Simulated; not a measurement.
# V2Na2O4, r2SCAN: a self-consistent calculation at fixed positions

Program: an electronic-structure code (development build), plane waves with its own PAW datasets. The cell is a known structure type with other elements put in, at an estimated volume. It was generated, and needn't be a real material.

## Input

Lengths are in Å, energies in eV and positions fractional. Keys for the starting density, mixing and convergence are left out.

```yaml
crystal:
  lattice:
    - [1.509248, -2.614092, 0.0]
    - [-1.509248, 0.871361, 5.969121]
    - [-3.018496, -5.228184, 0.0]
  atoms:
    - { symbol: V, position: [0.0, 0.0, 0.0], spin: 2.0 }
    - { symbol: V, position: [0.0, 0.0, 0.5], spin: -2.0 }
    - { symbol: Na, position: [0.0, 0.5, 0.25] }
    - { symbol: Na, position: [0.0, 0.5, 0.75] }
    - { symbol: O, position: [0.548, 0.822, 0.363] }
    - { symbol: O, position: [0.548, 0.822, 0.863] }
    - { symbol: O, position: [0.452, 0.178, 0.137] }
    - { symbol: O, position: [0.452, 0.178, 0.637] }
kpoints:
  mp_grid: { grid: [7, 3, 4], shift: [0.0, 0.5, 0.5] }
magnetization:
  spin_polarized: true
scf:
  occupations: { method: fermi_dirac }
hamiltonian:
  pseudopotentials: { kind: paw }
  xc: r2scan
basis:
  ecutwfc: 500
```

## Result

- Free energy: -11093.6298 eV per cell, -1386.7037 eV per atom (its zero depends on the PAW datasets)
- Energy extrapolated to zero smearing: -11093.6177 eV per cell
- Valence electrons: 68
- k-points at the start of the run: 42
- Spin: collinear
- Total spin moment of the cell: about 0.0 μB

Electrons near each atom are the smooth valence density's integral over a sphere (radii in Å: V 1.40, Na 1.40, O 0.95). The spheres may overlap, only waves up to 11 Å⁻¹ are summed, and the values aren't ionic charges. The spin moments are the program's own, from other spheres that don't overlap.

| Atom | Electrons | Spin moment, μB |
|---|---|---|
| V 1 | 12.68 | 1.49 |
| V 2 | 12.68 | -1.49 |
| Na 3 | 8.27 | 0.00 |
| Na 4 | 8.27 | 0.00 |
| O 5 | 5.74 | 0.01 |
| O 6 | 5.74 | -0.01 |
| O 7 | 5.74 | -0.01 |
| O 8 | 5.74 | 0.01 |

Long-wave Fourier components of the smooth valence density, as its integral over the cell times exp(-iG·r), in electrons:

| h k l | d, Å | Re | Im |
|---|---|---|---|
| 0 1 0 | 5.969 | 16.4 | 0.00 |
| 0 2 0 | 2.985 | 18.3 | 0.00 |
| 0 0 2 | 2.587 | -0.29 | 0.00 |
| 1 0 2 | 2.587 | -0.22 | 0.00 |
| 1 -1 0 | 2.587 | -0.22 | 0.00 |
| 0 1 2 | 2.509 | 11.6 | 0.00 |
| 1 0 0 | 2.509 | 11.6 | 0.00 |
| 1 -1 2 | 2.509 | 11.6 | 0.00 |
| 0 1 -2 | 2.257 | 36.3 | 0.00 |
| 1 -2 0 | 2.257 | 36.4 | 0.00 |
| 1 1 2 | 2.257 | 36.4 | 0.00 |
| 0 2 2 | 2.111 | -7.71 | 0.00 |
| 1 1 0 | 2.111 | -7.71 | 0.00 |
| 1 -2 2 | 2.111 | -7.71 | 0.00 |

This state isn't known to be the ground state.
